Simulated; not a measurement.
# O8H4P2Cs2, a composed functional: a self-consistent calculation at fixed positions

Program: an electronic-structure code (development build), plane waves with its own PAW datasets. The cell matches entry 1530363 of the Crystallography Open Database, at 0.979 times its volume per atom.

## Input

Lengths are in Å, energies in eV and positions fractional. Keys for the starting density, mixing and convergence are left out.

```yaml
crystal:
  lattice:
    - [7.855344, 0.0, 0.0]
    - [0.0, 6.337293, 0.0]
    - [-1.475538, 0.0, 4.615114]
  atoms:
    - { symbol: O, position: [0.3222, 0.75, 0.8447] }
    - { symbol: O, position: [0.6778, 0.25, 0.1553] }
    - { symbol: H, position: [0.348, 0.75, 0.195] }
    - { symbol: H, position: [0.652, 0.25, 0.805] }
    - { symbol: P, position: [0.237, 0.75, 0.5293] }
    - { symbol: P, position: [0.763, 0.25, 0.4707] }
    - { symbol: O, position: [0.3898, 0.75, 0.3874] }
    - { symbol: O, position: [0.6102, 0.25, 0.6126] }
    - { symbol: H, position: [0.0, 0.5, 0.5] }
    - { symbol: H, position: [0.0, 0.0, 0.5] }
    - { symbol: O, position: [0.1266, 0.554, 0.4178] }
    - { symbol: O, position: [0.8734, 0.054, 0.5822] }
    - { symbol: O, position: [0.8734, 0.446, 0.5822] }
    - { symbol: O, position: [0.1266, 0.946, 0.4178] }
    - { symbol: Cs, position: [0.26569, 0.25, 0.0354] }
    - { symbol: Cs, position: [0.73431, 0.75, 0.9646] }
kpoints:
  mp_grid: { grid: [3, 3, 4], shift: [0.0, 0.0, 0.0] }
magnetization:
  spin_polarized: false
scf:
  occupations: { method: fermi_dirac, width: 0.083 }
  lower_state_search: "off"
hamiltonian:
  pseudopotentials: { kind: paw }
  xc: { exchange: { pbe: 0.47, b88: 0.53 }, correlation: lyp }
basis:
  ecutwfc: 420
```

## Result

- Free energy: -17495.2323 eV per cell, -1093.4520 eV per atom (its zero depends on the PAW datasets)
- Energy extrapolated to zero smearing: -17495.2323 eV per cell
- Valence electrons: 80
- k-points at the start of the run: 14
- Spin: not polarised

Electrons near each atom are the smooth valence density's integral over a sphere (radii in Å: O 0.95, H 0.66, P 1.39, Cs 1.40). The spheres may overlap, only waves up to 11 Å⁻¹ are summed, and the values aren't ionic charges.

| Atom | Electrons |
|---|---|
| O 1 | 5.97 |
| O 2 | 5.97 |
| H 3 | 1.30 |
| H 4 | 1.30 |
| P 5 | 10.32 |
| P 6 | 10.32 |
| O 7 | 6.14 |
| O 8 | 6.14 |
| H 9 | 0.77 |
| H 10 | 0.77 |
| O 11 | 5.98 |
| O 12 | 5.98 |
| O 13 | 5.98 |
| O 14 | 5.98 |
| Cs 15 | 6.69 |
| Cs 16 | 6.69 |

Long-wave Fourier components of the smooth valence density, as its integral over the cell times exp(-iG·r), in electrons:

| h k l | d, Å | Re | Im |
|---|---|---|---|
| 1 0 0 | 7.482 | 2.15 | 0.00 |
| 1 1 0 | 4.836 | 18.0 | 0.00 |
| 1 -1 0 | 4.836 | -18.0 | 0.00 |
| 0 0 1 | 4.615 | -16.9 | 0.00 |
| 1 0 -1 | 4.604 | -6.28 | 0.00 |
| 2 0 0 | 3.741 | -16.9 | 0.00 |
| 0 1 1 | 3.731 | -0.17 | 0.00 |
| 0 1 -1 | 3.731 | 0.17 | 0.00 |
| 1 1 -1 | 3.725 | -16.8 | 0.00 |
| 1 -1 -1 | 3.725 | 16.8 | 0.00 |
| 1 0 1 | 3.483 | -16.5 | 0.00 |
| 2 0 -1 | 3.469 | -0.74 | 0.00 |
| 2 1 0 | 3.222 | -9.59 | 0.00 |
| 2 -1 0 | 3.222 | 9.59 | 0.00 |

This state isn't known to be the ground state.
